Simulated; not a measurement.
# Ba2CaMoO5Te, PBE: a self-consistent calculation at fixed positions

Program: an electronic-structure code (development build), plane waves with its own PAW datasets. The cell is a crystal's, with a point defect. It was generated, and needn't be a real material.

## Input

Lengths are in Å, energies in eV and positions fractional. Keys for the starting density, mixing and convergence are left out.

```yaml
crystal:
  lattice:
    - [0.108502, 4.598096, 4.464844]
    - [4.483143, 0.094029, 4.479316]
    - [4.421602, 4.551027, 0.155571]
  atoms:
    - { symbol: Ba, position: [0.282532, 0.217381, 0.258042] }
    - { symbol: Ba, position: [0.747747, 0.71521, 0.747466] }
    - { symbol: Ca, position: [0.984993, 0.986236, 0.049836] }
    - { symbol: Mo, position: [0.482949, 0.503993, 0.490521] }
    - { symbol: O, position: [0.709399, 0.244636, 0.297548] }
    - { symbol: O, position: [0.263479, 0.755453, 0.244276] }
    - { symbol: O, position: [0.267708, 0.708894, 0.752058] }
    - { symbol: Te, position: [0.730331, 0.273378, 0.755655] }
    - { symbol: O, position: [0.29992, 0.252539, 0.721713] }
    - { symbol: O, position: [0.750272, 0.747919, 0.234755] }
kpoints:
  mp_grid: { grid: [4, 4, 4], shift: [0.5, 0.5, 0.5] }
magnetization:
  spin_polarized: false
scf:
  occupations: { method: fermi_dirac }
  lower_state_search: "off"
hamiltonian:
  pseudopotentials: { kind: paw }
  xc: pbe
basis:
  ecutwfc: 420
```

## Result

- Free energy: -28493.8266 eV per cell, -2849.3827 eV per atom (its zero depends on the PAW datasets)
- Energy extrapolated to zero smearing: -28493.8111 eV per cell
- Valence electrons: 90
- k-points at the start of the run: 32
- Spin: not polarised

Electrons near each atom are the smooth valence density's integral over a sphere (radii in Å: Ba 1.40, Ca 1.40, Mo 1.40, O 0.95, Te 1.40). The spheres may overlap, only waves up to 11 Å⁻¹ are summed, and the values aren't ionic charges.

| Atom | Electrons |
|---|---|
| Ba 1 | 7.41 |
| Ba 2 | 7.40 |
| Ca 3 | 9.00 |
| Mo 4 | 13.03 |
| O 5 | 5.63 |
| O 6 | 5.60 |
| O 7 | 5.56 |
| Te 8 | 14.80 |
| O 9 | 5.62 |
| O 10 | 5.58 |

Long-wave Fourier components of the smooth valence density, as its integral over the cell times exp(-iG·r), in electrons:

| h k l | d, Å | Re | Im |
|---|---|---|---|
| 1 1 1 | 5.264 | -2.98 | 5.38 |
| 0 1 0 | 5.120 | -6.25 | -6.62 |
| 1 0 0 | 5.092 | -10.2 | 7.39 |
| 0 0 1 | 5.021 | -5.10 | 4.60 |
| 1 0 1 | 4.526 | 9.38 | -0.53 |
| 0 1 1 | 4.396 | 23.7 | -4.19 |
| 1 1 0 | 4.390 | 23.5 | 3.87 |
| 2 1 1 | 3.202 | 6.82 | 4.78 |
| 1 1 2 | 3.168 | 6.10 | 2.65 |
| 1 2 1 | 3.168 | 17.0 | -1.39 |
| 1 -1 0 | 3.138 | 6.77 | -4.39 |
| 0 1 -1 | 3.103 | 5.54 | 8.79 |
| 1 0 -1 | 3.048 | 17.0 | 3.73 |
| 2 1 2 | 2.756 | -4.78 | -8.22 |

This state isn't known to be the ground state.
